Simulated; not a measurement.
# Al16N15, r2SCAN: a self-consistent calculation at fixed positions

Program: an electronic-structure code (development build), plane waves with its own PAW datasets. The cell is a crystal's, with a point defect. It was generated, and needn't be a real material.

## Input

Lengths are in Å, energies in eV and positions fractional. Keys for the starting density, mixing and convergence are left out.

```yaml
crystal:
  lattice:
    - [-4.34374038, 4.34374038, 4.34374038]
    - [4.34374038, -4.34374038, 4.34374038]
    - [4.34374038, 4.34374038, -4.34374038]
  atoms:
    - { symbol: Al, position: [0.0, 0.0, 0.0], spin: 0.25 }
    - { symbol: Al, position: [0.0, 0.25, 0.75], spin: 0.25 }
    - { symbol: Al, position: [0.0, 0.5, 0.5] }
    - { symbol: Al, position: [0.0, 0.75, 0.25] }
    - { symbol: Al, position: [0.25, 0.0, 0.75], spin: 0.25 }
    - { symbol: Al, position: [0.25, 0.25, 0.5] }
    - { symbol: Al, position: [0.25, 0.5, 0.25] }
    - { symbol: Al, position: [0.25, 0.75, 0.0] }
    - { symbol: Al, position: [0.5, 0.0, 0.5] }
    - { symbol: Al, position: [0.5, 0.25, 0.25] }
    - { symbol: Al, position: [0.5, 0.5, 0.0] }
    - { symbol: Al, position: [0.5, 0.75, 0.75] }
    - { symbol: Al, position: [0.75, 0.0, 0.25] }
    - { symbol: Al, position: [0.75, 0.25, 0.0] }
    - { symbol: Al, position: [0.75, 0.5, 0.75] }
    - { symbol: Al, position: [0.75, 0.75, 0.5], spin: 0.25 }
    - { symbol: "N", position: [0.25, 0.25, 0.25] }
    - { symbol: "N", position: [0.25, 0.5, 0.0] }
    - { symbol: "N", position: [0.25, 0.75, 0.75] }
    - { symbol: "N", position: [0.25, 0.0, 0.5] }
    - { symbol: "N", position: [0.5, 0.25, 0.0] }
    - { symbol: "N", position: [0.5, 0.5, 0.75] }
    - { symbol: "N", position: [0.5, 0.75, 0.5] }
    - { symbol: "N", position: [0.5, 0.0, 0.25] }
    - { symbol: "N", position: [0.75, 0.25, 0.75] }
    - { symbol: "N", position: [0.75, 0.5, 0.5] }
    - { symbol: "N", position: [0.75, 0.75, 0.25] }
    - { symbol: "N", position: [0.75, 0.0, 0.0] }
    - { symbol: "N", position: [0.0, 0.25, 0.5] }
    - { symbol: "N", position: [0.0, 0.5, 0.25] }
    - { symbol: "N", position: [0.0, 0.75, 0.0] }
kpoints:
  mp_grid: { grid: [3, 3, 3], shift: [0.5, 0.5, 0.5] }
magnetization:
  spin_polarized: true
scf:
  occupations: { method: gaussian, width: 0.083 }
hamiltonian:
  pseudopotentials: { kind: paw }
  xc: r2scan
basis:
  ecutwfc: 500
total_charge: 2
```

## Result

- Free energy: -14481.1817 eV per cell, -467.1349 eV per atom (its zero depends on the PAW datasets)
- Energy extrapolated to zero smearing: -14481.1815 eV per cell
- Valence electrons: 121
- k-points at the start of the run: 4
- Spin: collinear
- Total spin moment of the cell: about 1.0 μB

Electrons near each atom are the smooth valence density's integral over a sphere (radii in Å: Al 1.40, N 1.02). The spheres may overlap, only waves up to 11 Å⁻¹ are summed, and the values aren't ionic charges. The spin moments are the program's own, from other spheres that don't overlap.

| Atom | Electrons | Spin moment, μB |
|---|---|---|
| Al 1 | 3.01 | 0.01 |
| Al 2 | 3.01 | 0.01 |
| Al 3 | 3.48 | 0.00 |
| Al 4 | 3.48 | 0.00 |
| Al 5 | 3.01 | 0.01 |
| Al 6 | 3.48 | 0.00 |
| Al 7 | 3.48 | 0.00 |
| Al 8 | 3.48 | 0.00 |
| Al 9 | 3.48 | 0.00 |
| Al 10 | 3.48 | 0.00 |
| Al 11 | 3.48 | 0.00 |
| Al 12 | 3.48 | 0.00 |
| Al 13 | 3.48 | 0.00 |
| Al 14 | 3.48 | 0.00 |
| Al 15 | 3.48 | 0.00 |
| Al 16 | 3.01 | 0.01 |
| N 17 | 5.19 | 0.03 |
| N 18 | 5.19 | 0.03 |
| N 19 | 5.19 | 0.03 |
| N 20 | 5.19 | 0.03 |
| N 21 | 5.19 | 0.03 |
| N 22 | 5.20 | 0.02 |
| N 23 | 5.19 | 0.03 |
| N 24 | 5.20 | 0.02 |
| N 25 | 5.19 | 0.03 |
| N 26 | 5.19 | 0.03 |
| N 27 | 5.19 | 0.03 |
| N 28 | 5.19 | 0.03 |
| N 29 | 5.19 | 0.03 |
| N 30 | 5.20 | 0.02 |
| N 31 | 5.19 | 0.03 |

Long-wave Fourier components of the smooth valence density, as its integral over the cell times exp(-iG·r), in electrons:

| h k l | d, Å | Re | Im |
|---|---|---|---|
| 0 0 1 | 6.143 | 0.00 | -4.86 |
| 0 1 0 | 6.143 | -4.86 | 0.00 |
| 0 1 -1 | 6.143 | 0.00 | 4.86 |
| 1 0 0 | 6.143 | -4.86 | 0.00 |
| 1 0 -1 | 6.143 | 0.00 | 4.86 |
| 1 -1 0 | 6.143 | -4.86 | 0.00 |
| 1 1 -1 | 4.344 | 0.00 | 4.47 |
| 1 -1 1 | 4.344 | 0.00 | -4.47 |
| 1 -1 -1 | 4.344 | 0.00 | 4.47 |
| 0 1 1 | 3.547 | -0.03 | -4.19 |
| 0 1 -2 | 3.547 | 4.19 | -0.03 |
| 0 2 -1 | 3.547 | -0.03 | 4.19 |
| 1 0 1 | 3.547 | -0.03 | -4.19 |
| 1 0 -2 | 3.547 | 4.19 | -0.03 |

This state isn't known to be the ground state.
